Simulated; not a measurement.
# Sm2Te6, PBE: a self-consistent calculation at fixed positions

Program: an electronic-structure code (development build), plane waves with its own PAW datasets. The cell is strained, with displaced atoms. It was generated, and needn't be a real material.

## Input

Lengths are in Å, energies in eV and positions fractional. Keys for the starting density, mixing and convergence are left out.

```yaml
crystal:
  lattice:
    - [4.317963, 0.042569, 0.080481]
    - [2.032903, -12.820166, 0.108556]
    - [-0.080717, 0.023134, -4.355156]
  atoms:
    - { symbol: Sm, position: [0.162747, 0.663421, 0.730091] }
    - { symbol: Sm, position: [0.830101, 0.340878, 0.228197] }
    - { symbol: Te, position: [0.305504, 0.412176, 0.741472] }
    - { symbol: Te, position: [0.705858, 0.595562, 0.240051] }
    - { symbol: Te, position: [0.441088, 0.140434, 0.238284] }
    - { symbol: Te, position: [0.562546, 0.853554, 0.754019] }
    - { symbol: Te, position: [0.057364, 0.864215, 0.25164] }
    - { symbol: Te, position: [0.918101, 0.15017, 0.759238] }
kpoints:
  mp_grid: { grid: [4, 2, 4], shift: [0.5, 0.5, 0.5] }
magnetization:
  spin_polarized: true
scf:
  occupations: { method: fermi_dirac, width: 0.0327 }
hamiltonian:
  pseudopotentials: { kind: paw }
  xc: pbe
basis:
  ecutwfc: 420
```

## Result

- Free energy: -58375.6640 eV per cell, -7296.9580 eV per atom (its zero depends on the PAW datasets)
- Energy extrapolated to zero smearing: -58375.6289 eV per cell
- Valence electrons: 128
- k-points at the start of the run: 16
- Spin: collinear
- Total spin moment of the cell: about 0.0 μB

Electrons near each atom are the smooth valence density's integral over a sphere (radii in Å: Sm 1.40, Te 1.40). The spheres may overlap, only waves up to 11 Å⁻¹ are summed, and the values aren't ionic charges. The spin moments are the program's own, from other spheres that don't overlap.

| Atom | Electrons | Spin moment, μB |
|---|---|---|
| Sm 1 | 13.71 | -5.44 |
| Sm 2 | 13.71 | 5.46 |
| Te 3 | 14.19 | -0.09 |
| Te 4 | 14.19 | 0.09 |
| Te 5 | 14.04 | -0.04 |
| Te 6 | 14.06 | 0.04 |
| Te 7 | 14.03 | 0.04 |
| Te 8 | 14.06 | -0.04 |

Long-wave Fourier components of the smooth valence density, as its integral over the cell times exp(-iG·r), in electrons:

| h k l | d, Å | Re | Im |
|---|---|---|---|
| 0 1 0 | 12.839 | -3.77 | 0.34 |
| 0 2 0 | 6.420 | -13.1 | 0.09 |
| 0 0 1 | 4.353 | 2.01 | 0.05 |
| 0 3 0 | 4.280 | -16.3 | 0.49 |
| 1 0 0 | 4.269 | 3.38 | 2.43 |
| 1 1 0 | 4.242 | 5.02 | 0.99 |
| 0 1 -1 | 4.136 | 6.78 | -1.57 |
| 0 1 1 | 4.108 | -5.01 | -4.03 |
| 1 -1 0 | 3.884 | -4.83 | -0.13 |
| 1 2 0 | 3.823 | -2.96 | -1.49 |
| 0 2 -1 | 3.622 | 1.41 | 2.24 |
| 0 2 1 | 3.584 | -2.25 | -2.19 |
| 1 -2 0 | 3.337 | -10.5 | -2.40 |
| 1 3 0 | 3.272 | -7.95 | 3.34 |

This state isn't known to be the ground state. An open f shell has many self-consistent states, and a run often ends in a higher one.
